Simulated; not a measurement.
# Cs2Ru2I6, PBEsol: a self-consistent calculation at fixed positions

Program: an electronic-structure code (development build), plane waves with its own PAW datasets. The cell is a known structure type with other elements put in, then strained and with its atoms displaced. It was generated, and needn't be a real material.

## Input

Lengths are in Å, energies in eV and positions fractional. Keys for the starting density, mixing and convergence are left out.

```yaml
crystal:
  lattice:
    - [8.148834, 0.024489, -0.088115]
    - [-4.053209, 7.004757, 0.020182]
    - [-0.073818, -0.023096, 6.386656]
  atoms:
    - { symbol: Cs, position: [0.33265, 0.661153, 0.747988] }
    - { symbol: Cs, position: [0.667914, 0.346427, 0.247624] }
    - { symbol: Ru, position: [0.996212, 0.998663, 0.987928] }
    - { symbol: Ru, position: [0.000257, 0.009509, 0.487034] }
    - { symbol: I, position: [0.174898, 0.325276, 0.257594] }
    - { symbol: I, position: [0.851102, 0.163761, 0.754164] }
    - { symbol: I, position: [0.661026, 0.826622, 0.245747] }
    - { symbol: I, position: [0.842272, 0.688657, 0.750102] }
    - { symbol: I, position: [0.148578, 0.823381, 0.253371] }
    - { symbol: I, position: [0.309784, 0.139462, 0.741495] }
kpoints:
  mp_grid: { grid: [3, 3, 3], shift: [0.5, 0.0, 0.5] }
magnetization:
  spin_polarized: false
scf:
  occupations: { method: fermi_dirac }
  lower_state_search: "off"
hamiltonian:
  pseudopotentials: { kind: paw }
  xc: pbesol
basis:
  ecutwfc: 420
```

## Result

- Free energy: -67403.4069 eV per cell, -6740.3407 eV per atom (its zero depends on the PAW datasets)
- Energy extrapolated to zero smearing: -67403.2939 eV per cell
- Valence electrons: 152
- k-points at the start of the run: 14
- Spin: not polarised

Electrons near each atom are the smooth valence density's integral over a sphere (radii in Å: Cs 1.40, Ru 1.40, I 1.40). The spheres may overlap, only waves up to 11 Å⁻¹ are summed, and the values aren't ionic charges.

| Atom | Electrons |
|---|---|
| Cs 1 | 6.68 |
| Cs 2 | 6.67 |
| Ru 3 | 15.01 |
| Ru 4 | 15.01 |
| I 5 | 15.12 |
| I 6 | 15.13 |
| I 7 | 15.09 |
| I 8 | 15.13 |
| I 9 | 15.10 |
| I 10 | 15.12 |

Long-wave Fourier components of the smooth valence density, as its integral over the cell times exp(-iG·r), in electrons:

| h k l | d, Å | Re | Im |
|---|---|---|---|
| 1 0 0 | 7.064 | 41.7 | -1.75 |
| 1 -1 0 | 7.028 | 42.4 | 1.05 |
| 0 1 0 | 7.017 | 39.9 | 2.44 |
| 0 0 1 | 6.385 | -1.01 | -0.11 |
| 1 0 -1 | 4.792 | 11.3 | -0.83 |
| 1 -1 -1 | 4.764 | -11.7 | 0.19 |
| 0 1 -1 | 4.739 | -12.1 | -2.89 |
| 0 1 1 | 4.706 | 12.2 | 6.16 |
| 1 -1 1 | 4.689 | 10.7 | 0.41 |
| 1 0 1 | 4.684 | -11.6 | 5.88 |
| 2 -1 0 | 4.074 | 8.58 | -1.23 |
| 1 1 0 | 4.067 | 8.71 | -2.06 |
| 1 -2 0 | 4.046 | 8.28 | 0.12 |
| 2 0 0 | 3.532 | -13.5 | -0.82 |

This state isn't known to be the ground state.
